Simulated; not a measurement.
# La2O2Te, PBE: a self-consistent calculation at fixed positions

Program: an electronic-structure code (development build), plane waves with its own PAW datasets. The cell is a slab in vacuum. It was generated, and needn't be a real material.

## Input

Lengths are in Å, energies in eV and positions fractional. Keys for the starting density, mixing and convergence are left out.

```yaml
crystal:
  lattice:
    - [4.036858, 0.0, 0.0]
    - [-0.000418, 3.995392, 0.0]
    - [0.0, 0.0, 18.815085]
  atoms:
    - { symbol: La, position: [0.467687, 0.428417, 0.055818] }
    - { symbol: La, position: [0.950893, 0.962621, 0.187754] }
    - { symbol: O, position: [0.921601, 0.436246, 0.127224] }
    - { symbol: O, position: [0.419429, 0.909874, 0.114156] }
    - { symbol: Te, position: [0.45961, 0.427484, 0.309102] }
kpoints:
  mp_grid: { grid: [5, 5, 1], shift: [0.5, 0.0, 0.0] }
magnetization:
  spin_polarized: false
scf:
  occupations: { method: fermi_dirac }
  lower_state_search: "off"
hamiltonian:
  pseudopotentials: { kind: paw }
  xc: pbe
basis:
  ecutwfc: 420
```

## Result

- Free energy: -20621.9347 eV per cell, -4124.3869 eV per atom (its zero depends on the PAW datasets)
- Energy extrapolated to zero smearing: -20621.8754 eV per cell
- Valence electrons: 50
- k-points at the start of the run: 13
- Spin: not polarised

Electrons near each atom are the smooth valence density's integral over a sphere (radii in Å: La 1.40, O 0.95, Te 1.40). The spheres may overlap, only waves up to 11 Å⁻¹ are summed, and the values aren't ionic charges.

| Atom | Electrons |
|---|---|
| La 1 | 8.34 |
| La 2 | 8.29 |
| O 3 | 5.73 |
| O 4 | 5.72 |
| Te 5 | 13.96 |

Long-wave Fourier components of the smooth valence density, as its integral over the cell times exp(-iG·r), in electrons:

| h k l | d, Å | Re | Im |
|---|---|---|---|
| 0 0 1 | 18.815 | 16.9 | -36.4 |
| 0 0 2 | 9.408 | -9.99 | -14.6 |
| 0 0 3 | 6.272 | 1.49 | -6.53 |
| 0 0 4 | 4.704 | -8.50 | -13.6 |
| 1 0 0 | 4.037 | -11.3 | -2.36 |
| 0 1 0 | 3.995 | -10.3 | -5.52 |
| 1 0 1 | 3.947 | -0.75 | 7.39 |
| 1 0 -1 | 3.947 | 1.96 | -6.50 |
| 0 1 1 | 3.908 | -2.98 | 7.42 |
| 0 1 -1 | 3.908 | 4.93 | -6.07 |
| 0 0 5 | 3.763 | -14.6 | 5.65 |
| 1 0 2 | 3.710 | 1.78 | -7.79 |
| 1 0 -2 | 3.710 | -2.79 | 7.08 |
| 0 1 2 | 3.678 | 3.96 | -5.39 |

This state isn't known to be the ground state.
